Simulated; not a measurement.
# Ba4Ge2Ga2ON, BLYP: a self-consistent calculation at fixed positions

Program: an electronic-structure code (development build), plane waves with its own PAW datasets. The cell is a crystal's, with a point defect. It was generated, and needn't be a real material.

## Input

Lengths are in Å, energies in eV and positions fractional. Keys for the starting density, mixing and convergence are left out.

```yaml
crystal:
  lattice:
    - [7.30162, -0.062941, 0.004314]
    - [-0.036554, 4.200472, 0.015398]
    - [-3.028972, 0.058391, 8.875336]
  atoms:
    - { symbol: Ba, position: [0.782368, 0.208177, 0.03079] }
    - { symbol: Ba, position: [0.198328, 0.776836, 0.963852] }
    - { symbol: Ba, position: [0.809492, 0.266943, 0.596949] }
    - { symbol: Ba, position: [0.167092, 0.690449, 0.364013] }
    - { symbol: Ge, position: [0.341015, 0.206796, 0.709426] }
    - { symbol: Ge, position: [0.676222, 0.731143, 0.288449] }
    - { symbol: Ga, position: [0.439751, 0.24847, 0.227415] }
    - { symbol: Ga, position: [0.519577, 0.780218, 0.751595] }
    - { symbol: O, position: [0.186257, 0.244227, 0.182292] }
    - { symbol: "N", position: [0.812526, 0.767896, 0.824913] }
kpoints:
  mp_grid: { grid: [3, 4, 2], shift: [0.5, 0.0, 0.5] }
magnetization:
  spin_polarized: false
scf:
  occupations: { method: fermi_dirac }
  lower_state_search: "off"
hamiltonian:
  pseudopotentials: { kind: paw }
  xc: blyp
total_charge: 1
basis:
  ecutwfc: 420
```

## Result

- Free energy: -41038.9731 eV per cell, -4103.8973 eV per atom (its zero depends on the PAW datasets)
- Energy extrapolated to zero smearing: -41038.9351 eV per cell
- Valence electrons: 104
- k-points at the start of the run: 12
- Spin: not polarised

Electrons near each atom are the smooth valence density's integral over a sphere (radii in Å: Ba 1.40, Ge 1.40, Ga 1.40, O 0.95, N 1.02). The spheres may overlap, only waves up to 11 Å⁻¹ are summed, and the values aren't ionic charges.

| Atom | Electrons |
|---|---|
| Ba 1 | 7.39 |
| Ba 2 | 7.37 |
| Ba 3 | 7.34 |
| Ba 4 | 7.34 |
| Ge 5 | 13.05 |
| Ge 6 | 12.86 |
| Ga 7 | 12.55 |
| Ga 8 | 12.31 |
| O 9 | 5.70 |
| N 10 | 4.65 |

Long-wave Fourier components of the smooth valence density, as its integral over the cell times exp(-iG·r), in electrons:

| h k l | d, Å | Re | Im |
|---|---|---|---|
| 0 0 1 | 8.877 | 4.09 | -2.06 |
| 1 0 0 | 6.911 | -21.0 | -2.25 |
| 1 0 -1 | 6.577 | 1.19 | 1.42 |
| 1 0 1 | 4.760 | 4.05 | -4.63 |
| 1 0 -2 | 4.442 | 34.3 | 1.27 |
| 0 0 2 | 4.439 | -36.0 | -2.91 |
| 0 1 0 | 4.200 | 4.30 | -1.08 |
| 0 1 1 | 3.807 | 0.40 | 6.81 |
| 0 1 -1 | 3.786 | 6.68 | -7.65 |
| 2 0 -1 | 3.641 | 16.2 | -5.31 |
| 1 -1 0 | 3.612 | 11.6 | -2.68 |
| 1 -1 -1 | 3.570 | 3.94 | 6.64 |
| 1 1 0 | 3.567 | -18.1 | -0.81 |
| 1 1 -1 | 3.510 | -5.37 | 1.44 |

This state isn't known to be the ground state.
